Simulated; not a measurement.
# Ca3Li3Pb3, a composed functional: a self-consistent calculation at fixed positions

Program: an electronic-structure code (development build), plane waves with its own PAW datasets. The cell is strained, with displaced atoms. It was generated, and needn't be a real material.

## Input

Lengths are in Å, energies in eV and positions fractional. Keys for the starting density, mixing and convergence are left out.

```yaml
crystal:
  lattice:
    - [2.71879, 4.355138, 0.171457]
    - [-2.358195, 4.146948, 0.085947]
    - [0.190505, 0.331087, 10.785118]
  atoms:
    - { symbol: Ca, position: [0.007446, 0.990226, 0.333131] }
    - { symbol: Ca, position: [0.997885, 0.01438, 0.664299] }
    - { symbol: Ca, position: [0.010284, 0.007811, 0.002385] }
    - { symbol: Li, position: [0.67194, 0.639922, 0.205351] }
    - { symbol: Li, position: [0.674676, 0.662481, 0.791365] }
    - { symbol: Li, position: [0.330677, 0.341396, 0.506906] }
    - { symbol: Pb, position: [0.335269, 0.334468, 0.162455] }
    - { symbol: Pb, position: [0.351626, 0.343114, 0.84239] }
    - { symbol: Pb, position: [0.664607, 0.667965, 0.490637] }
kpoints:
  mp_grid: { grid: [4, 4, 2], shift: [0.5, 0.0, 0.5] }
magnetization:
  spin_polarized: false
scf:
  occupations: { method: gaussian, width: 0.2614 }
  lower_state_search: "off"
hamiltonian:
  pseudopotentials: { kind: paw }
  xc: { exchange: rpw86, correlation: pbe }
basis:
  ecutwfc: 420
```

## Result

- Free energy: -42100.8944 eV per cell, -4677.8772 eV per atom (its zero depends on the PAW datasets)
- Energy extrapolated to zero smearing: -42100.8273 eV per cell
- Valence electrons: 81
- k-points at the start of the run: 16
- Spin: not polarised

Electrons near each atom are the smooth valence density's integral over a sphere (radii in Å: Ca 1.40, Li 1.40, Pb 1.40). The spheres may overlap, only waves up to 11 Å⁻¹ are summed, and the values aren't ionic charges.

| Atom | Electrons |
|---|---|
| Ca 1 | 8.46 |
| Ca 2 | 8.43 |
| Ca 3 | 8.42 |
| Li 4 | 2.67 |
| Li 5 | 2.66 |
| Li 6 | 2.64 |
| Pb 7 | 12.14 |
| Pb 8 | 12.14 |
| Pb 9 | 12.18 |

Long-wave Fourier components of the smooth valence density, as its integral over the cell times exp(-iG·r), in electrons:

| h k l | d, Å | Re | Im |
|---|---|---|---|
| 0 0 1 | 10.766 | -0.48 | -1.08 |
| 0 0 2 | 5.383 | 0.01 | 0.98 |
| 1 0 0 | 4.510 | 1.87 | -6.99 |
| 1 0 1 | 4.250 | -0.82 | -15.5 |
| 1 1 0 | 4.234 | 4.93 | 6.19 |
| 0 1 0 | 4.196 | 1.89 | -6.99 |
| 1 0 -1 | 4.076 | 0.04 | -14.1 |
| 1 1 1 | 4.022 | 0.36 | 15.4 |
| 0 1 1 | 3.915 | 0.64 | -14.4 |
| 0 1 -1 | 3.905 | -1.17 | -14.4 |
| 1 1 -1 | 3.864 | 1.49 | 13.0 |
| 0 0 3 | 3.589 | -12.4 | -0.55 |
| 1 0 2 | 3.562 | -0.51 | 7.18 |
| 1 1 2 | 3.428 | -0.81 | -9.47 |

This state isn't known to be the ground state.
